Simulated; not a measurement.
# Co5Dy, PBE: a self-consistent calculation at fixed positions

Program: an electronic-structure code (development build), plane waves with its own PAW datasets. The cell matches entry 1540135 of the Crystallography Open Database, at 1.046 times its volume per atom.

## Input

Lengths are in Å, energies in eV and positions fractional. Keys for the starting density, mixing and convergence are left out.

```yaml
crystal:
  lattice:
    - [4.98940416, 0.0, 0.0]
    - [-2.49470208, 4.32094986, 0.0]
    - [0.0, 0.0, 4.04957742]
  atoms:
    - { symbol: Co, position: [0.5, 0.0, 0.5], spin: 3.0 }
    - { symbol: Co, position: [0.5, 0.5, 0.5], spin: -3.0 }
    - { symbol: Co, position: [0.0, 0.5, 0.5], spin: 3.0 }
    - { symbol: Dy, position: [0.0, 0.0, 0.0], spin: -5.0 }
    - { symbol: Co, position: [0.3333, 0.6667, 0.0], spin: 3.0 }
    - { symbol: Co, position: [0.6666, 0.3333, 0.0], spin: -3.0 }
kpoints:
  mp_grid: { grid: [4, 4, 5], shift: [0.0, 0.0, 0.5] }
magnetization:
  spin_polarized: true
scf:
  occupations: { method: gaussian, width: 0.2149 }
hamiltonian:
  pseudopotentials: { kind: paw }
  xc: pbe
basis:
  ecutwfc: 420
```

## Result

- Free energy: -36236.6986 eV per cell, -6039.4498 eV per atom (its zero depends on the PAW datasets)
- Energy extrapolated to zero smearing: -36236.5696 eV per cell
- Valence electrons: 105
- k-points at the start of the run: 42 (the crystal's symmetry wasn't imposed)
- Spin: collinear
- Total spin moment of the cell: about -12.2 μB

Electrons near each atom are the smooth valence density's integral over a sphere (radii in Å: Co 1.39, Dy 1.40). The spheres may overlap, only waves up to 11 Å⁻¹ are summed, and the values aren't ionic charges. The spin moments are the program's own, from other spheres that don't overlap.

| Atom | Electrons | Spin moment, μB |
|---|---|---|
| Co 1 | 16.85 | -1.65 |
| Co 2 | 16.84 | -1.65 |
| Co 3 | 16.84 | -1.65 |
| Dy 4 | 17.84 | -4.61 |
| Co 5 | 16.76 | -1.63 |
| Co 6 | 16.76 | -1.63 |

Long-wave Fourier components of the smooth valence density, as its integral over the cell times exp(-iG·r), in electrons:

| h k l | d, Å | Re | Im |
|---|---|---|---|
| 1 0 0 | 4.321 | -13.6 | 0.00 |
| 1 -1 0 | 4.321 | -13.6 | 0.00 |
| 0 1 0 | 4.321 | -13.6 | 0.00 |
| 0 0 1 | 4.050 | 0.82 | 0.00 |
| 1 0 1 | 2.955 | 12.4 | 0.00 |
| 1 0 -1 | 2.955 | 12.4 | 0.00 |
| 1 -1 1 | 2.955 | 12.4 | 0.00 |
| 1 -1 -1 | 2.955 | 12.4 | 0.00 |
| 0 1 1 | 2.955 | 12.4 | 0.00 |
| 0 1 -1 | 2.955 | 12.4 | 0.00 |
| 2 -1 0 | 2.495 | 22.1 | 0.01 |
| 1 1 0 | 2.495 | 22.1 | 0.01 |
| 1 -2 0 | 2.495 | 22.1 | 0.01 |
| 2 0 0 | 2.160 | 29.6 | -0.01 |

This state isn't known to be the ground state. An open f shell has many self-consistent states, and a run often ends in a higher one.
